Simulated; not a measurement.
# B2Pt6Na2, PBEsol: a self-consistent calculation at fixed positions

Program: an electronic-structure code (development build), plane waves with its own PAW datasets. The cell is a slab in vacuum. It was generated, and needn't be a real material.

## Input

Lengths are in Å, energies in eV and positions fractional. Keys for the starting density, mixing and convergence are left out.

```yaml
crystal:
  lattice:
    - [5.370492, 0.0, 0.0]
    - [0.187445, -5.618241, 0.0]
    - [0.0, 0.0, 11.934155]
  atoms:
    - { symbol: B, position: [0.447521, 0.723222, 0.365884] }
    - { symbol: B, position: [0.474757, 0.783921, 0.114238] }
    - { symbol: Pt, position: [0.228826, 0.589348, 0.048589] }
    - { symbol: Pt, position: [0.267854, 0.030011, 0.034657] }
    - { symbol: Pt, position: [0.186757, 0.758924, 0.229169] }
    - { symbol: Pt, position: [0.798448, 0.801075, 0.255539] }
    - { symbol: Pt, position: [0.758537, 0.055232, 0.043448] }
    - { symbol: Pt, position: [0.740866, 0.509995, 0.023523] }
    - { symbol: Na, position: [0.988316, 0.295672, 0.233506] }
    - { symbol: Na, position: [0.471225, 0.278711, 0.231001] }
kpoints:
  mp_grid: { grid: [4, 3, 1], shift: [0.0, 0.0, 0.0] }
magnetization:
  spin_polarized: false
scf:
  occupations: { method: gaussian, width: 0.0946 }
  lower_state_search: "off"
hamiltonian:
  pseudopotentials: { kind: paw }
  xc: pbesol
basis:
  ecutwfc: 420
```

## Result

- Free energy: -77550.5915 eV per cell, -7755.0591 eV per atom (its zero depends on the PAW datasets)
- Energy extrapolated to zero smearing: -77550.5804 eV per cell
- Valence electrons: 132
- k-points at the start of the run: 7
- Spin: not polarised

Electrons near each atom are the smooth valence density's integral over a sphere (radii in Å: B 1.15, Pt 1.40, Na 1.40). The spheres may overlap, only waves up to 11 Å⁻¹ are summed, and the values aren't ionic charges.

| Atom | Electrons |
|---|---|
| B 1 | 2.27 |
| B 2 | 3.49 |
| Pt 3 | 17.34 |
| Pt 4 | 17.12 |
| Pt 5 | 17.81 |
| Pt 6 | 17.36 |
| Pt 7 | 16.91 |
| Pt 8 | 16.85 |
| Na 9 | 8.41 |
| Na 10 | 8.34 |

Long-wave Fourier components of the smooth valence density, as its integral over the cell times exp(-iG·r), in electrons:

| h k l | d, Å | Re | Im |
|---|---|---|---|
| 0 0 1 | 11.934 | 71.4 | -72.1 |
| 0 0 2 | 5.967 | 8.97 | -35.1 |
| 0 1 0 | 5.618 | 3.41 | 20.2 |
| 1 0 0 | 5.367 | 6.40 | -1.09 |
| 0 1 1 | 5.083 | 18.7 | -2.29 |
| 0 1 -1 | 5.083 | -16.3 | 3.58 |
| 1 0 1 | 4.895 | -2.08 | -9.20 |
| 1 0 -1 | 4.895 | 2.65 | 5.98 |
| 0 1 2 | 4.090 | -0.84 | -12.8 |
| 0 1 -2 | 4.090 | -0.97 | -9.82 |
| 1 0 2 | 3.991 | -15.6 | 0.10 |
| 1 0 -2 | 3.991 | -2.82 | 2.52 |
| 0 0 3 | 3.978 | 31.4 | 2.48 |
| 1 1 0 | 3.947 | 7.63 | 7.29 |

This state isn't known to be the ground state.
